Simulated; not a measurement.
# NiZn15Se16, r2SCAN: a self-consistent calculation at fixed positions

Program: an electronic-structure code (development build), plane waves with its own PAW datasets. The cell is a crystal's, with a point defect. It was generated, and needn't be a real material.

## Input

Lengths are in Å, energies in eV and positions fractional. Keys for the starting density, mixing and convergence are left out.

```yaml
crystal:
  lattice:
    - [-5.74563779, 5.74563779, 5.74563779]
    - [5.74563779, -5.74563779, 5.74563779]
    - [5.74563779, 5.74563779, -5.74563779]
  atoms:
    - { symbol: Ni, position: [0.0, 0.0, 0.0] }
    - { symbol: Zn, position: [0.0, 0.25, 0.75] }
    - { symbol: Zn, position: [0.0, 0.5, 0.5] }
    - { symbol: Zn, position: [0.0, 0.75, 0.25] }
    - { symbol: Zn, position: [0.25, 0.0, 0.75] }
    - { symbol: Zn, position: [0.25, 0.25, 0.5] }
    - { symbol: Zn, position: [0.25, 0.5, 0.25] }
    - { symbol: Zn, position: [0.25, 0.75, 0.0] }
    - { symbol: Zn, position: [0.5, 0.0, 0.5] }
    - { symbol: Zn, position: [0.5, 0.25, 0.25] }
    - { symbol: Zn, position: [0.5, 0.5, 0.0] }
    - { symbol: Zn, position: [0.5, 0.75, 0.75] }
    - { symbol: Zn, position: [0.75, 0.0, 0.25] }
    - { symbol: Zn, position: [0.75, 0.25, 0.0] }
    - { symbol: Zn, position: [0.75, 0.5, 0.75] }
    - { symbol: Zn, position: [0.75, 0.75, 0.5] }
    - { symbol: Se, position: [0.2530103, 0.2530103, 0.2530103] }
    - { symbol: Se, position: [0.25, 0.5, 0.0] }
    - { symbol: Se, position: [0.25, 0.75, 0.75] }
    - { symbol: Se, position: [0.25, 0.0, 0.5] }
    - { symbol: Se, position: [0.5, 0.25, 0.0] }
    - { symbol: Se, position: [0.5, 0.5, 0.75] }
    - { symbol: Se, position: [0.5, 0.75, 0.5] }
    - { symbol: Se, position: [0.5, 0.0, 0.25] }
    - { symbol: Se, position: [0.75, 0.25, 0.75] }
    - { symbol: Se, position: [0.75, 0.5, 0.5] }
    - { symbol: Se, position: [0.75, 0.75, 0.25] }
    - { symbol: Se, position: [0.7469897, 0.0, 0.0] }
    - { symbol: Se, position: [0.0, 0.25, 0.5] }
    - { symbol: Se, position: [0.0, 0.5, 0.25] }
    - { symbol: Se, position: [0.0, 0.7469897, 0.0] }
    - { symbol: Se, position: [0.0, 0.0, 0.7469897] }
kpoints:
  mp_grid: { grid: [3, 3, 3], shift: [0.0, 0.0, 0.0] }
magnetization:
  spin_polarized: true
  initial_magnetization: 2.0
scf:
  occupations: { method: gaussian, width: 0.0187 }
hamiltonian:
  pseudopotentials: { kind: paw }
  xc: r2scan
basis:
  ecutwfc: 500
```

## Result

- Free energy: -143405.6782 eV per cell, -4481.4274 eV per atom (its zero depends on the PAW datasets)
- Energy extrapolated to zero smearing: -143405.6782 eV per cell
- Valence electrons: 454
- k-points at the start of the run: 14 (the crystal's symmetry wasn't imposed)
- Spin: collinear

Electrons near each atom are the smooth valence density's integral over a sphere (radii in Å: Ni 1.38, Zn 1.40, Se 1.40). The spheres may overlap, only waves up to 11 Å⁻¹ are summed, and the values aren't ionic charges. The spin moments are the program's own, from other spheres that don't overlap.

| Atom | Electrons | Spin moment, μB |
|---|---|---|
| Ni 1 | 17.10 | 1.52 |
| Zn 2 | 11.22 | 0.00 |
| Zn 3 | 11.21 | 0.00 |
| Zn 4 | 11.22 | 0.00 |
| Zn 5 | 11.22 | 0.00 |
| Zn 6 | 11.21 | 0.00 |
| Zn 7 | 11.21 | 0.00 |
| Zn 8 | 11.22 | 0.00 |
| Zn 9 | 11.21 | 0.00 |
| Zn 10 | 11.21 | 0.00 |
| Zn 11 | 11.21 | 0.00 |
| Zn 12 | 11.22 | 0.00 |
| Zn 13 | 11.22 | 0.00 |
| Zn 14 | 11.22 | 0.00 |
| Zn 15 | 11.22 | 0.00 |
| Zn 16 | 11.22 | 0.00 |
| Se 17 | 15.13 | 0.02 |
| Se 18 | 15.12 | 0.01 |
| Se 19 | 15.12 | 0.00 |
| Se 20 | 15.12 | 0.01 |
| Se 21 | 15.12 | 0.01 |
| Se 22 | 15.12 | 0.00 |
| Se 23 | 15.12 | 0.00 |
| Se 24 | 15.12 | 0.01 |
| Se 25 | 15.12 | 0.00 |
| Se 26 | 15.12 | 0.00 |
| Se 27 | 15.12 | 0.00 |
| Se 28 | 15.11 | 0.06 |
| Se 29 | 15.12 | 0.01 |
| Se 30 | 15.12 | 0.01 |
| Se 31 | 15.11 | 0.06 |
| Se 32 | 15.11 | 0.06 |

Long-wave Fourier components of the smooth valence density, as its integral over the cell times exp(-iG·r), in electrons:

| h k l | d, Å | Re | Im |
|---|---|---|---|
| 0 0 1 | 8.126 | 5.30 | 0.01 |
| 0 1 0 | 8.126 | 5.30 | 0.01 |
| 0 1 -1 | 8.126 | 5.32 | 0.00 |
| 1 0 0 | 8.126 | 5.30 | 0.01 |
| 1 0 -1 | 8.126 | 5.32 | 0.00 |
| 1 -1 0 | 8.126 | 5.32 | 0.00 |
| 1 1 -1 | 5.746 | 4.67 | 0.00 |
| 1 -1 1 | 5.746 | 4.67 | 0.00 |
| 1 -1 -1 | 5.746 | 4.67 | 0.00 |
| 0 1 1 | 4.691 | 5.10 | 0.53 |
| 0 1 -2 | 4.691 | 5.12 | 0.49 |
| 0 2 -1 | 4.691 | 5.12 | -0.49 |
| 1 0 1 | 4.691 | 5.10 | 0.53 |
| 1 0 -2 | 4.691 | 5.12 | 0.49 |

This state isn't known to be the ground state.
